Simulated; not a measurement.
# Ga5K, PBE: a self-consistent calculation at fixed positions

Program: an electronic-structure code (development build), plane waves with its own PAW datasets. The cell is disordered. It was generated, and needn't be a real material.

## Input

Lengths are in Å, energies in eV and positions fractional. Keys for the starting density, mixing and convergence are left out.

```yaml
crystal:
  lattice:
    - [4.968143, -0.261807, 0.580086]
    - [0.369017, 4.784337, 0.651946]
    - [-0.135701, -0.626835, 5.097748]
  atoms:
    - { symbol: Ga, position: [0.615829, 0.957848, 0.183684] }
    - { symbol: Ga, position: [0.55915, 0.064178, 0.705179] }
    - { symbol: Ga, position: [0.618148, 0.447923, 0.362679] }
    - { symbol: Ga, position: [0.888443, 0.369437, 0.907742] }
    - { symbol: Ga, position: [0.378996, 0.561208, 0.954204] }
    - { symbol: K, position: [0.092375, 0.78532, 0.48753] }
kpoints:
  mp_grid: { grid: [4, 4, 4], shift: [0.5, 0.0, 0.0] }
magnetization:
  spin_polarized: false
scf:
  occupations: { method: fermi_dirac }
  lower_state_search: "off"
hamiltonian:
  pseudopotentials: { kind: paw }
  xc: pbe
basis:
  ecutwfc: 420
```

## Result

- Free energy: -20451.4459 eV per cell, -3408.5743 eV per atom (its zero depends on the PAW datasets)
- Energy extrapolated to zero smearing: -20451.4064 eV per cell
- Valence electrons: 74
- k-points at the start of the run: 32
- Spin: not polarised

Electrons near each atom are the smooth valence density's integral over a sphere (radii in Å: Ga 1.40, K 1.40). The spheres may overlap, only waves up to 11 Å⁻¹ are summed, and the values aren't ionic charges.

| Atom | Electrons |
|---|---|
| Ga 1 | 12.12 |
| Ga 2 | 12.08 |
| Ga 3 | 12.17 |
| Ga 4 | 12.00 |
| Ga 5 | 12.04 |
| K 6 | 8.02 |

Long-wave Fourier components of the smooth valence density, as its integral over the cell times exp(-iG·r), in electrons:

| h k l | d, Å | Re | Im |
|---|---|---|---|
| 0 0 1 | 5.114 | 7.23 | 0.80 |
| 1 0 0 | 4.982 | -20.6 | 14.7 |
| 0 1 0 | 4.839 | -5.95 | -2.23 |
| 1 0 1 | 3.751 | 4.86 | 4.55 |
| 1 1 0 | 3.540 | 6.00 | 5.07 |
| 0 1 1 | 3.528 | -1.22 | -3.11 |
| 0 1 -1 | 3.502 | -15.2 | -4.58 |
| 1 0 -1 | 3.411 | -6.65 | -5.85 |
| 1 -1 0 | 3.406 | -17.9 | 4.10 |
| 1 1 1 | 3.015 | -3.68 | -8.88 |
| 1 -1 1 | 2.916 | -6.55 | 10.4 |
| 1 1 -1 | 2.817 | -1.70 | -2.21 |
| 1 -1 -1 | 2.760 | -2.35 | 31.4 |
| 0 0 2 | 2.557 | 0.69 | 10.4 |

This state isn't known to be the ground state.
